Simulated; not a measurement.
# Y2P2O8, a composed functional: a self-consistent calculation at fixed positions

Program: an electronic-structure code (development build), plane waves with its own PAW datasets. The cell is disordered. It was generated, and needn't be a real material.

## Input

Lengths are in Å, energies in eV and positions fractional. Keys for the starting density, mixing and convergence are left out.

```yaml
crystal:
  lattice:
    - [6.296293, -0.123008, -1.275823]
    - [-0.448974, 5.672922, -0.330942]
    - [-0.146734, -0.390839, 4.713757]
  atoms:
    - { symbol: "Y", position: [0.667507, 0.443458, 0.81047] }
    - { symbol: "Y", position: [0.210927, 0.483492, 0.076956] }
    - { symbol: P, position: [0.959904, 0.709026, 0.476441] }
    - { symbol: P, position: [0.536267, 0.901269, 0.083107] }
    - { symbol: O, position: [0.673056, 0.97517, 0.617959] }
    - { symbol: O, position: [0.411436, 0.794358, 0.586108] }
    - { symbol: O, position: [0.977508, 0.878725, 0.922783] }
    - { symbol: O, position: [0.40428, 0.146166, 0.355951] }
    - { symbol: O, position: [0.18254, 0.245064, 0.52248] }
    - { symbol: O, position: [0.354579, 0.083771, 0.77459] }
    - { symbol: O, position: [0.95518, 0.081214, 0.620808] }
    - { symbol: O, position: [0.621135, 0.638901, 0.337242] }
kpoints:
  mp_grid: { grid: [3, 3, 4], shift: [0.0, 0.5, 0.0] }
magnetization:
  spin_polarized: false
scf:
  occupations: { method: fermi_dirac, width: 0.0122 }
  lower_state_search: "off"
hamiltonian:
  pseudopotentials: { kind: paw }
  xc: { exchange: r2scan, correlation: pbe }
basis:
  ecutwfc: 500
```

## Result

- Free energy: -13761.1187 eV per cell, -1146.7599 eV per atom (its zero depends on the PAW datasets)
- Energy extrapolated to zero smearing: -13761.1173 eV per cell
- Valence electrons: 80
- k-points at the start of the run: 19
- Spin: not polarised

Electrons near each atom are the smooth valence density's integral over a sphere (radii in Å: Y 1.40, P 1.39, O 0.95). The spheres may overlap, only waves up to 11 Å⁻¹ are summed, and the values aren't ionic charges.

| Atom | Electrons |
|---|---|
| Y 1 | 8.57 |
| Y 2 | 8.59 |
| P 3 | 4.10 |
| P 4 | 4.23 |
| O 5 | 5.40 |
| O 6 | 5.41 |
| O 7 | 5.38 |
| O 8 | 5.45 |
| O 9 | 5.39 |
| O 10 | 5.43 |
| O 11 | 5.38 |
| O 12 | 5.58 |

Long-wave Fourier components of the smooth valence density, as its integral over the cell times exp(-iG·r), in electrons:

| h k l | d, Å | Re | Im |
|---|---|---|---|
| 1 0 0 | 6.213 | -8.48 | -3.63 |
| 0 1 0 | 5.605 | 6.56 | 0.72 |
| 0 0 1 | 4.549 | -8.94 | 10.9 |
| 1 -1 0 | 4.435 | 9.66 | 0.43 |
| 1 0 -1 | 4.183 | 9.63 | -3.91 |
| 1 1 0 | 3.933 | -8.64 | -2.13 |
| 0 1 -1 | 3.849 | -13.0 | -6.84 |
| 1 1 -1 | 3.467 | 2.02 | 1.13 |
| 1 0 1 | 3.309 | -0.48 | 1.52 |
| 0 1 1 | 3.282 | -6.16 | 12.2 |
| 1 -1 -1 | 3.249 | -6.36 | -3.71 |
| 1 -1 1 | 3.107 | 0.84 | -5.46 |
| 2 0 0 | 3.107 | 0.88 | -2.64 |
| 2 0 -1 | 2.914 | 0.91 | -2.14 |

This state isn't known to be the ground state.
